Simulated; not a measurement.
# K2SiF6, r2SCANh: a self-consistent calculation at fixed positions

Program: an electronic-structure code (development build), plane waves with its own PAW datasets. The cell is a known structure type with other elements put in, at an estimated volume. It was generated, and needn't be a real material.

## Input

Lengths are in Å, energies in eV and positions fractional. Keys for the starting density, mixing and convergence are left out.

```yaml
crystal:
  lattice:
    - [2.784682, 4.823208, 0.0]
    - [-2.784682, 4.823208, 0.0]
    - [0.0, 0.0, 4.608103]
  atoms:
    - { symbol: K, position: [0.3333, 0.3334, 0.7] }
    - { symbol: K, position: [0.6667, 0.6666, 0.3] }
    - { symbol: Si, position: [0.0, 0.0, 0.0] }
    - { symbol: F, position: [0.148, 0.704, 0.22] }
    - { symbol: F, position: [0.148, 0.148, 0.22] }
    - { symbol: F, position: [0.704, 0.148, 0.22] }
    - { symbol: F, position: [0.852, 0.296, 0.78] }
    - { symbol: F, position: [0.296, 0.852, 0.78] }
    - { symbol: F, position: [0.852, 0.852, 0.78] }
kpoints:
  mp_grid: { grid: [2, 2, 3], shift: [0, 0, 0] }
magnetization:
  spin_polarized: false
scf:
  occupations: { method: fermi_dirac, width: 0.0175 }
hamiltonian:
  pseudopotentials: { kind: paw }
  xc: r2scanh
basis:
  ecutwfc: 500
```

## Result

The hybrid ran on the mesh above. Its free energy and density were then corrected to a 4×4×4 mesh, by adding the change that an r2SCAN run showed between the two meshes.

- Free energy: -8594.5086 eV per cell, -954.9454 eV per atom (its zero depends on the PAW datasets)
- Valence electrons: 64
- k-points at the start of the run: 6
- Spin: not polarised

Electrons near each atom are the smooth valence density's integral over a sphere (radii in Å: K 1.40, Si 1.40, F 0.96). The spheres may overlap, only waves up to 11 Å⁻¹ are summed, and the values aren't ionic charges.

| Atom | Electrons |
|---|---|
| K 1 | 7.81 |
| K 2 | 7.81 |
| Si 3 | 6.58 |
| F 4 | 6.80 |
| F 5 | 6.80 |
| F 6 | 6.80 |
| F 7 | 6.80 |
| F 8 | 6.80 |
| F 9 | 6.80 |

Long-wave Fourier components of the smooth valence density, as the integral over the cell of the density times exp(-iG·r), in electrons:

| h k l | d, Å | Re | Im |
|---|---|---|---|
| 0 1 0 | 4.823 | 6.98 | 0.00 |
| 1 0 0 | 4.823 | 6.98 | 0.00 |
| 1 1 0 | 4.823 | 6.98 | 0.00 |
| 0 0 1 | 4.608 | 4.97 | 0.00 |
| 0 1 1 | 3.332 | 6.42 | 0.00 |
| 0 1 -1 | 3.332 | 2.95 | 0.00 |
| 1 0 1 | 3.332 | 6.42 | 0.00 |
| 1 0 -1 | 3.332 | 2.95 | 0.00 |
| 1 1 1 | 3.332 | 2.95 | 0.00 |
| 1 1 -1 | 3.332 | 6.42 | 0.00 |
| 1 2 0 | 2.785 | 0.70 | 0.00 |
| 1 -1 0 | 2.785 | 0.70 | 0.00 |
| 2 1 0 | 2.785 | 0.70 | 0.00 |
| 0 2 0 | 2.412 | -17.1 | 0.00 |

This state isn't known to be the ground state.
